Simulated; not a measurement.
# Ca2Au4Ge4, a composed functional: a self-consistent calculation at fixed positions

Program: an electronic-structure code (development build), plane waves with its own PAW datasets. The cell is a slab in vacuum. It was generated, and needn't be a real material.

## Input

Lengths are in Å, energies in eV and positions fractional. Keys for the starting density, mixing and convergence are left out.

```yaml
crystal:
  lattice:
    - [4.375128, 0.0, 0.0]
    - [2.176081, 5.539456, 0.0]
    - [0.0, 0.0, 23.9629699]
  atoms:
    - { symbol: Ca, position: [0.850838, 0.262402, 0.47511696] }
    - { symbol: Ca, position: [0.714938, 0.607536, 0.64528604] }
    - { symbol: Au, position: [0.06554, 0.707882, 0.43533023] }
    - { symbol: Au, position: [0.954101, 0.03437, 0.60587464] }
    - { symbol: Au, position: [0.687904, 0.566276, 0.35471396] }
    - { symbol: Au, position: [0.690052, 0.808192, 0.51969557] }
    - { symbol: Ge, position: [0.417261, 0.315811, 0.37221593] }
    - { symbol: Ge, position: [0.234436, 0.570157, 0.5476284] }
    - { symbol: Ge, position: [0.531238, 0.885527, 0.41756966] }
    - { symbol: Ge, position: [0.313296, 0.271224, 0.58825525] }
kpoints:
  mp_grid: { grid: [5, 3, 1], shift: [0.0, 0.5, 0.0] }
magnetization:
  spin_polarized: false
scf:
  occupations: { method: cold, width: 0.2327 }
  lower_state_search: "off"
hamiltonian:
  pseudopotentials: { kind: paw }
  xc: { exchange: pbe, correlation: pbe }
efield:
  axis: 3
  dipole_correction: true
basis:
  ecutwfc: 420
```

## Result

- Free energy: -73408.5531 eV per cell, -7340.8553 eV per atom (its zero depends on the PAW datasets)
- Energy extrapolated to zero smearing: -73408.5550 eV per cell
- Valence electrons: 152
- k-points at the start of the run: 8
- Spin: not polarised

Electrons near each atom are the smooth valence density's integral over a sphere (radii in Å: Ca 1.40, Au 1.40, Ge 1.40). The spheres may overlap, only waves up to 11 Å⁻¹ are summed, and the values aren't ionic charges.

| Atom | Electrons |
|---|---|
| Ca 1 | 8.40 |
| Ca 2 | 8.36 |
| Au 3 | 18.15 |
| Au 4 | 17.86 |
| Au 5 | 18.01 |
| Au 6 | 18.07 |
| Ge 7 | 13.02 |
| Ge 8 | 13.62 |
| Ge 9 | 13.54 |
| Ge 10 | 13.53 |

Long-wave Fourier components of the smooth valence density, as its integral over the cell times exp(-iG·r), in electrons:

| h k l | d, Å | Re | Im |
|---|---|---|---|
| 0 0 1 | 23.963 | -125 | -7.63 |
| 0 0 2 | 11.982 | 60.6 | 7.87 |
| 0 0 3 | 7.988 | 3.80 | 0.13 |
| 0 0 4 | 5.991 | -37.7 | -9.92 |
| 0 1 0 | 5.540 | -12.5 | 20.8 |
| 0 1 1 | 5.397 | 13.8 | -5.60 |
| 0 1 -1 | 5.397 | -0.90 | -33.8 |
| 0 1 2 | 5.028 | -7.80 | -0.01 |
| 0 1 -2 | 5.028 | 19.4 | 34.6 |
| 0 0 5 | 4.793 | 35.6 | 13.6 |
| 0 1 3 | 4.552 | 4.90 | -8.38 |
| 0 1 -3 | 4.552 | -29.1 | -22.7 |
| 1 0 0 | 4.072 | -4.94 | 12.4 |
| 0 1 4 | 4.067 | -9.92 | 23.7 |

This state isn't known to be the ground state.
